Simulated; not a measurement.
# Se4Dy4Si2CeAg2, PBE: a self-consistent calculation at fixed positions

Program: an electronic-structure code (development build), plane waves with its own PAW datasets. The cell is a stack of two films. It was generated, and needn't be a real material.

## Input

Lengths are in Å, energies in eV and positions fractional. Keys for the starting density, mixing and convergence are left out.

```yaml
crystal:
  lattice:
    - [6.20276, 0.003568, 0.047576]
    - [0.767118, -4.132083, -0.014754]
    - [0.102945, 0.065854, 13.197977]
  atoms:
    - { symbol: Se, position: [0.533288, 0.627946, 0.0657] }
    - { symbol: Se, position: [0.026668, 0.134578, 0.23196] }
    - { symbol: Se, position: [0.587666, 0.639084, 0.390477] }
    - { symbol: Se, position: [0.058027, 0.136574, 0.562998] }
    - { symbol: Dy, position: [0.059851, 0.572971, 0.092713] }
    - { symbol: Dy, position: [0.549384, 0.09826, 0.247941] }
    - { symbol: Dy, position: [0.055762, 0.641675, 0.395983] }
    - { symbol: Dy, position: [0.55623, 0.082331, 0.533831] }
    - { symbol: Si, position: [0.650098, 0.79111, 0.931589] }
    - { symbol: Si, position: [0.97101, 0.006759, 0.688295] }
    - { symbol: Ce, position: [0.348342, 0.380712, 0.814966] }
    - { symbol: Ag, position: [0.727178, 0.733343, 0.732475] }
    - { symbol: Ag, position: [0.904133, 0.082161, 0.900077] }
kpoints:
  mp_grid: { grid: [3, 4, 2], shift: [0.5, 0.0, 0.5] }
magnetization:
  spin_polarized: false
scf:
  occupations: { method: fermi_dirac }
  lower_state_search: "off"
hamiltonian:
  pseudopotentials: { kind: paw }
  xc: pbe
basis:
  ecutwfc: 420
```

## Result

- Free energy: -87318.8573 eV per cell, -6716.8352 eV per atom (its zero depends on the PAW datasets)
- Energy extrapolated to zero smearing: -87317.1227 eV per cell
- Valence electrons: 202
- k-points at the start of the run: 12
- Spin: not polarised

Electrons near each atom are the smooth valence density's integral over a sphere (radii in Å: Se 1.40, Dy 1.40, Si 1.40, Ce 1.40, Ag 1.40). The spheres may overlap, only waves up to 11 Å⁻¹ are summed, and the values aren't ionic charges.

| Atom | Electrons |
|---|---|
| Se 1 | 15.28 |
| Se 2 | 15.18 |
| Se 3 | 15.26 |
| Se 4 | 15.55 |
| Dy 5 | 17.90 |
| Dy 6 | 17.92 |
| Dy 7 | 17.89 |
| Dy 8 | 17.95 |
| Si 9 | 3.86 |
| Si 10 | 4.48 |
| Ce 11 | 9.23 |
| Ag 12 | 18.31 |
| Ag 13 | 18.19 |

Long-wave Fourier components of the smooth valence density, as its integral over the cell times exp(-iG·r), in electrons:

| h k l | d, Å | Re | Im |
|---|---|---|---|
| 0 0 1 | 13.196 | -8.81 | -18.6 |
| 0 0 2 | 6.598 | 0.51 | 2.87 |
| 1 0 0 | 6.098 | 8.40 | 24.1 |
| 1 0 1 | 5.572 | -5.56 | 1.65 |
| 1 0 -1 | 5.500 | 23.3 | -1.81 |
| 1 0 2 | 4.517 | -5.30 | -7.84 |
| 1 0 -2 | 4.441 | 10.9 | -9.71 |
| 0 0 3 | 4.399 | -12.7 | -5.49 |
| 0 1 0 | 4.132 | 11.5 | 6.91 |
| 0 1 -1 | 3.955 | -16.8 | -6.52 |
| 0 1 1 | 3.932 | -15.5 | 15.0 |
| 1 1 0 | 3.753 | -13.8 | 5.74 |
| 1 1 1 | 3.611 | 19.5 | 0.91 |
| 1 1 -1 | 3.608 | 13.8 | -1.13 |

This state isn't known to be the ground state.
